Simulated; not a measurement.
# N2Ti2O6, PBE: a self-consistent calculation at fixed positions

Program: an electronic-structure code (development build), plane waves with its own PAW datasets. The cell is a known structure type with other elements put in, then strained and with its atoms displaced. It was generated, and needn't be a real material.

## Input

Lengths are in Å, energies in eV and positions fractional. Keys for the starting density, mixing and convergence are left out.

```yaml
crystal:
  lattice:
    - [2.930573, 0.018666, 0.019021]
    - [1.435671, -4.411881, -0.037403]
    - [-0.044725, -0.069526, -6.559682]
  atoms:
    - { symbol: "N", position: [0.23185, 0.498294, 0.742482] }
    - { symbol: "N", position: [0.73902, 0.509675, 0.240956] }
    - { symbol: Ti, position: [0.984124, 0.016541, 0.0057] }
    - { symbol: Ti, position: [0.001039, 0.0091, 0.522433] }
    - { symbol: O, position: [0.929648, 0.192023, 0.758727] }
    - { symbol: O, position: [0.032659, 0.886827, 0.26014] }
    - { symbol: O, position: [0.600814, 0.786796, 0.950812] }
    - { symbol: O, position: [0.379371, 0.215863, 0.445847] }
    - { symbol: O, position: [0.360476, 0.231688, 0.045221] }
    - { symbol: O, position: [0.62992, 0.737141, 0.552686] }
kpoints:
  mp_grid: { grid: [6, 4, 3], shift: [0.0, 0.0, 0.5] }
magnetization:
  spin_polarized: false
scf:
  occupations: { method: fermi_dirac }
  lower_state_search: "off"
hamiltonian:
  pseudopotentials: { kind: paw }
  xc: pbe
basis:
  ecutwfc: 420
```

## Result

- Free energy: -9155.5555 eV per cell, -915.5555 eV per atom (its zero depends on the PAW datasets)
- Energy extrapolated to zero smearing: -9155.4349 eV per cell
- Valence electrons: 70
- k-points at the start of the run: 38
- Spin: not polarised

Electrons near each atom are the smooth valence density's integral over a sphere (radii in Å: N 1.02, Ti 1.40, O 0.95). The spheres may overlap, only waves up to 11 Å⁻¹ are summed, and the values aren't ionic charges.

| Atom | Electrons |
|---|---|
| N 1 | 4.10 |
| N 2 | 4.03 |
| Ti 3 | 14.17 |
| Ti 4 | 13.59 |
| O 5 | 5.80 |
| O 6 | 5.75 |
| O 7 | 5.71 |
| O 8 | 5.75 |
| O 9 | 5.78 |
| O 10 | 5.62 |

Long-wave Fourier components of the smooth valence density, as its integral over the cell times exp(-iG·r), in electrons:

| h k l | d, Å | Re | Im |
|---|---|---|---|
| 0 0 1 | 6.558 | 0.24 | 1.13 |
| 0 1 0 | 4.420 | 18.6 | -2.74 |
| 0 1 1 | 3.702 | 2.94 | -2.46 |
| 0 1 -1 | 3.630 | -1.16 | 0.40 |
| 0 0 2 | 3.279 | 14.3 | -1.99 |
| 1 0 0 | 2.792 | 9.57 | 0.95 |
| 1 1 0 | 2.771 | 6.92 | -2.48 |
| 0 1 2 | 2.660 | 15.7 | -0.31 |
| 0 1 -2 | 2.607 | 14.7 | 0.01 |
| 1 0 -1 | 2.587 | 0.36 | -0.39 |
| 1 1 -1 | 2.558 | -2.89 | 0.13 |
| 1 0 1 | 2.551 | -0.81 | 0.91 |
| 1 1 1 | 2.547 | 2.04 | 0.08 |
| 0 2 0 | 2.210 | 0.33 | -2.17 |

This state isn't known to be the ground state.
